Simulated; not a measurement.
# Mn2Ti2Br6, PBE: a self-consistent calculation at fixed positions

Program: an electronic-structure code (development build), plane waves with its own PAW datasets. The cell is a known structure type with other elements put in, then strained and with its atoms displaced. It was generated, and needn't be a real material.

## Input

Lengths are in Å, energies in eV and positions fractional. Keys for the starting density, mixing and convergence are left out.

```yaml
crystal:
  lattice:
    - [6.995133, -0.094816, 0.025072]
    - [-3.57968, 5.823351, -0.057369]
    - [0.077976, -3.898599, 6.730318]
  atoms:
    - { symbol: Mn, position: [0.388277, 0.726547, 0.109973] }
    - { symbol: Mn, position: [0.626981, 0.293226, 0.944144] }
    - { symbol: Ti, position: [0.084483, 0.285203, 0.439069] }
    - { symbol: Ti, position: [0.876192, 0.706922, 0.559586] }
    - { symbol: Br, position: [0.587649, 0.532533, 0.744679] }
    - { symbol: Br, position: [0.167712, 0.726443, 0.703917] }
    - { symbol: Br, position: [0.890875, 0.099678, 0.702201] }
    - { symbol: Br, position: [0.432935, 0.487639, 0.278464] }
    - { symbol: Br, position: [0.769858, 0.21743, 0.269982] }
    - { symbol: Br, position: [0.073529, 0.836851, 0.250197] }
kpoints:
  mp_grid: { grid: [3, 4, 3], shift: [0.0, 0.5, 0.5] }
magnetization:
  spin_polarized: false
scf:
  occupations: { method: fermi_dirac }
  lower_state_search: "off"
hamiltonian:
  pseudopotentials: { kind: paw }
  xc: pbe
basis:
  ecutwfc: 420
```

## Result

- Free energy: -29493.4150 eV per cell, -2949.3415 eV per atom (its zero depends on the PAW datasets)
- Energy extrapolated to zero smearing: -29492.9235 eV per cell
- Valence electrons: 96
- k-points at the start of the run: 18
- Spin: not polarised

Electrons near each atom are the smooth valence density's integral over a sphere (radii in Å: Mn 1.40, Ti 1.40, Br 1.40). The spheres may overlap, only waves up to 11 Å⁻¹ are summed, and the values aren't ionic charges.

| Atom | Electrons |
|---|---|
| Mn 1 | 13.94 |
| Mn 2 | 13.81 |
| Ti 3 | 10.89 |
| Ti 4 | 11.08 |
| Br 5 | 6.08 |
| Br 6 | 6.26 |
| Br 7 | 6.16 |
| Br 8 | 6.08 |
| Br 9 | 6.24 |
| Br 10 | 6.06 |

Long-wave Fourier components of the smooth valence density, as its integral over the cell times exp(-iG·r), in electrons:

| h k l | d, Å | Re | Im |
|---|---|---|---|
| 0 0 1 | 6.700 | -1.54 | -4.47 |
| 1 -1 0 | 5.777 | -3.78 | 0.20 |
| 1 0 0 | 5.667 | -0.72 | 5.24 |
| 0 1 -1 | 5.571 | -1.69 | -1.07 |
| 1 -1 1 | 5.219 | -3.43 | -0.22 |
| 1 0 -1 | 5.098 | -17.5 | -3.40 |
| 0 1 0 | 4.975 | -13.0 | 2.32 |
| 1 -1 -1 | 3.842 | -29.4 | -6.98 |
| 1 0 1 | 3.825 | -40.1 | 3.84 |
| 0 1 -2 | 3.818 | -35.2 | -5.47 |
| 2 -1 0 | 3.497 | 23.4 | 1.74 |
| 1 -2 1 | 3.412 | 26.0 | 0.31 |
| 1 -1 2 | 3.370 | 3.55 | -1.98 |
| 0 0 2 | 3.350 | 3.01 | -5.66 |

This state isn't known to be the ground state.
